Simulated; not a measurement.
# Sb12S, PBE: a self-consistent calculation at fixed positions

Program: an electronic-structure code (development build), plane waves with its own PAW datasets. The system is an isolated atom, molecule or cluster in a periodic box.

## Input

Lengths are in Å, energies in eV and positions fractional. Keys for the starting density, mixing and convergence are left out.

```yaml
crystal:
  lattice:
    - [14.874609, 0.0, 0.0]
    - [0.0, 14.312001, 0.0]
    - [0.0, 0.0, 14.050388]
  atoms:
    - { symbol: Sb, position: [0.479575532, 0.648562645, 0.645255875] }
    - { symbol: Sb, position: [0.57543394, 0.693646306, 0.462229139] }
    - { symbol: Sb, position: [0.609424507, 0.491767345, 0.687942112] }
    - { symbol: Sb, position: [0.70523365, 0.526041573, 0.490476153] }
    - { symbol: Sb, position: [0.370781098, 0.660415262, 0.466413436] }
    - { symbol: Sb, position: [0.398248579, 0.460501691, 0.687366246] }
    - { symbol: Sb, position: [0.29476635, 0.469708645, 0.50412718] }
    - { symbol: Sb, position: [0.588541018, 0.534436607, 0.312057888] }
    - { symbol: Sb, position: [0.385954399, 0.511888627, 0.316246094] }
    - { symbol: S, position: [0.497931433, 0.497421312, 0.502117617] }
    - { symbol: Sb, position: [0.622309834, 0.334786861, 0.538053551] }
    - { symbol: Sb, position: [0.417753898, 0.306353694, 0.538694998] }
    - { symbol: Sb, position: [0.512042499, 0.345209907, 0.351467901] }
kpoints:
  mp_grid: { grid: [1, 1, 1], shift: [0.0, 0.0, 0.0] }
magnetization:
  spin_polarized: false
scf:
  occupations: { method: gaussian, width: 0.0557 }
  lower_state_search: "off"
hamiltonian:
  pseudopotentials: { kind: paw }
  xc: pbe
basis:
  ecutwfc: 420
```

## Result

- Free energy: -78706.7544 eV per cell, -6054.3657 eV per atom (its zero depends on the PAW datasets)
- Energy extrapolated to zero smearing: -78706.7135 eV per cell
- Valence electrons: 186
- k-points at the start of the run: 1
- Spin: not polarised

Electrons near each atom are the smooth valence density's integral over a sphere (radii in Å: Sb 1.40, S 1.32). The spheres may overlap, only waves up to 11 Å⁻¹ are summed, and the values aren't ionic charges.

| Atom | Electrons |
|---|---|
| Sb 1 | 12.99 |
| Sb 2 | 12.95 |
| Sb 3 | 12.93 |
| Sb 4 | 12.94 |
| Sb 5 | 12.99 |
| Sb 6 | 12.97 |
| Sb 7 | 12.99 |
| Sb 8 | 12.96 |
| Sb 9 | 12.97 |
| S 10 | 5.12 |
| Sb 11 | 12.94 |
| Sb 12 | 12.96 |
| Sb 13 | 12.97 |

Long-wave Fourier components of the smooth valence density, as its integral over the cell times exp(-iG·r), in electrons:

| h k l | d, Å | Re | Im |
|---|---|---|---|
| 1 0 0 | 14.875 | -136 | -3.16 |
| 0 1 0 | 14.312 | -134 | -1.14 |
| 0 0 1 | 14.050 | -131 | -0.02 |
| 1 1 0 | 10.313 | 92.7 | 3.17 |
| 1 -1 0 | 10.313 | 93.5 | 1.52 |
| 1 0 1 | 10.214 | 91.5 | 2.50 |
| 1 0 -1 | 10.214 | 91.4 | 2.08 |
| 0 1 1 | 10.026 | 89.9 | 0.54 |
| 0 1 -1 | 10.026 | 87.5 | 0.64 |
| 1 1 1 | 8.314 | -53.5 | -2.16 |
| 1 1 -1 | 8.314 | -61.0 | -1.91 |
| 1 -1 1 | 8.314 | -58.4 | -1.19 |
| 1 -1 -1 | 8.314 | -55.6 | -1.36 |
| 2 0 0 | 7.437 | 37.7 | 3.10 |

This state isn't known to be the ground state.
